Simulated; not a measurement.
# Nb2P2, RPBE: a self-consistent calculation at fixed positions

Program: an electronic-structure code (development build), plane waves with its own PAW datasets. The cell matches entry 9008973 of the Crystallography Open Database, at 1.038 times its volume per atom.

## Input

Lengths are in Å, energies in eV and positions fractional. Keys for the starting density, mixing and convergence are left out.

```yaml
crystal:
  lattice:
    - [-1.68308976, 1.68308976, 5.76046963]
    - [1.68308976, -1.68308976, 5.76046963]
    - [1.68308976, 1.68308976, -5.76046963]
  atoms:
    - { symbol: Nb, position: [0.0, 0.0, 0.0] }
    - { symbol: Nb, position: [0.75, 0.25, 0.5] }
    - { symbol: P, position: [0.5, 0.5, 0.0] }
    - { symbol: P, position: [0.25, 0.75, 0.5] }
kpoints:
  mp_grid: { grid: [6, 6, 7], shift: [0.0, 0.0, 0.0] }
magnetization:
  spin_polarized: false
scf:
  occupations: { method: fermi_dirac }
  lower_state_search: "off"
hamiltonian:
  pseudopotentials: { kind: paw }
  xc: rpbe
basis:
  ecutwfc: 420
```

## Result

- Free energy: -10637.1949 eV per cell, -2659.2987 eV per atom (its zero depends on the PAW datasets)
- Energy extrapolated to zero smearing: -10637.1574 eV per cell
- Valence electrons: 36
- k-points at the start of the run: 76
- Spin: not polarised

Electrons near each atom are the smooth valence density's integral over a sphere (radii in Å: Nb 1.40, P 1.39). The spheres may overlap, only waves up to 11 Å⁻¹ are summed, and the values aren't ionic charges.

| Atom | Electrons |
|---|---|
| Nb 1 | 11.64 |
| Nb 2 | 11.64 |
| P 3 | 5.06 |
| P 4 | 5.06 |

Long-wave Fourier components of the smooth valence density, as its integral over the cell times exp(-iG·r), in electrons:

| h k l | d, Å | Re | Im |
|---|---|---|---|
| 1 0 -1 | 3.231 | 5.29 | -5.29 |
| 0 1 0 | 3.231 | 5.29 | -5.29 |
| 0 1 -1 | 3.231 | 5.29 | 5.29 |
| 1 0 0 | 3.231 | 5.29 | 5.29 |
| 2 2 -2 | 2.880 | 16.2 | 0.00 |
| 1 2 -2 | 2.531 | 4.33 | -4.33 |
| 1 2 -1 | 2.531 | 4.33 | 4.33 |
| 2 1 -2 | 2.531 | 4.33 | 4.33 |
| 2 1 -1 | 2.531 | 4.33 | -4.33 |
| 0 2 -1 | 2.200 | 9.92 | 0.00 |
| 1 1 -2 | 2.200 | 9.93 | 0.00 |
| 2 0 -1 | 2.200 | 9.92 | 0.00 |
| 1 1 0 | 2.200 | 9.93 | 0.00 |
| 3 2 -3 | 1.901 | 3.12 | -3.12 |

This state isn't known to be the ground state.
